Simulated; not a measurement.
# F2Ba2O2Pd, PBE with spin-orbit coupling: a self-consistent calculation at fixed positions

Program: an electronic-structure code (development build), plane waves with its own PAW datasets. The cell matches entry 7117865 of the Crystallography Open Database, at 0.976 times its volume per atom.

## Input

Lengths are in Å, energies in eV and positions fractional. Keys for the starting density, mixing and convergence are left out.

```yaml
crystal:
  lattice:
    - [0.0, 4.106942, 0.0]
    - [4.106942, 0.0, 0.0]
    - [2.053471, 2.053471, -6.967208]
  atoms:
    - { symbol: F, position: [0.75, 0.25, 0.5] }
    - { symbol: F, position: [0.25, 0.75, 0.5] }
    - { symbol: Ba, position: [0.3652, 0.3652, 0.2696] }
    - { symbol: Ba, position: [0.6348, 0.6348, 0.7304] }
    - { symbol: O, position: [0.5, 0.0, 0.0] }
    - { symbol: O, position: [0.0, 0.5, 0.0] }
    - { symbol: Pd, position: [0.0, 0.0, 0.0], spin: 1, spin_axis: [0.27205, 0.27205, -0.92303] }
kpoints:
  mp_grid: { grid: [5, 5, 3], shift: [0.5, 0.5, 0.5] }
magnetization:
  noncollinear: true
  spin_orbit: true
scf:
  occupations: { method: gaussian, width: 0.1348 }
hamiltonian:
  pseudopotentials: { kind: paw_fr }
  xc: pbe
basis:
  ecutwfc: 420
```

## Result

- Free energy: -21642.2388 eV per cell, -3091.7484 eV per atom (its zero depends on the PAW datasets)
- Energy extrapolated to zero smearing: -21642.2244 eV per cell
- Valence electrons: 64
- k-points at the start of the run: 24
- Spin: spinor wavefunctions, with every site's spin moment under 0.01 μB

Electrons near each atom are the smooth valence density's integral over a sphere (radii in Å: F 0.96, Ba 1.40, O 0.95, Pd 1.40). The spheres may overlap, only waves up to 11 Å⁻¹ are summed, and the values aren't ionic charges.

| Atom | Electrons |
|---|---|
| F 1 | 6.72 |
| F 2 | 6.72 |
| Ba 3 | 7.43 |
| Ba 4 | 7.43 |
| O 5 | 5.64 |
| O 6 | 5.64 |
| Pd 7 | 17.47 |

Long-wave Fourier components of the smooth valence density, as its integral over the cell times exp(-iG·r), in electrons:

| h k l | d, Å | Re | Im |
|---|---|---|---|
| 0 0 1 | 6.967 | 12.5 | 0.00 |
| 0 1 0 | 3.939 | 6.78 | 0.00 |
| 0 1 1 | 3.939 | 6.78 | 0.00 |
| 1 0 0 | 3.939 | 6.78 | 0.00 |
| 1 0 1 | 3.939 | 6.78 | 0.00 |
| 0 0 2 | 3.484 | 25.9 | 0.00 |
| 0 1 2 | 3.077 | 17.8 | 0.00 |
| 0 1 -1 | 3.077 | 17.8 | 0.00 |
| 1 0 2 | 3.077 | 17.8 | 0.00 |
| 1 0 -1 | 3.077 | 17.8 | 0.00 |
| 1 1 1 | 2.904 | -1.89 | 0.00 |
| 1 -1 0 | 2.904 | -1.89 | 0.00 |
| 1 1 0 | 2.680 | 12.0 | 0.00 |
| 1 1 2 | 2.680 | 12.0 | 0.00 |

This state isn't known to be the ground state.
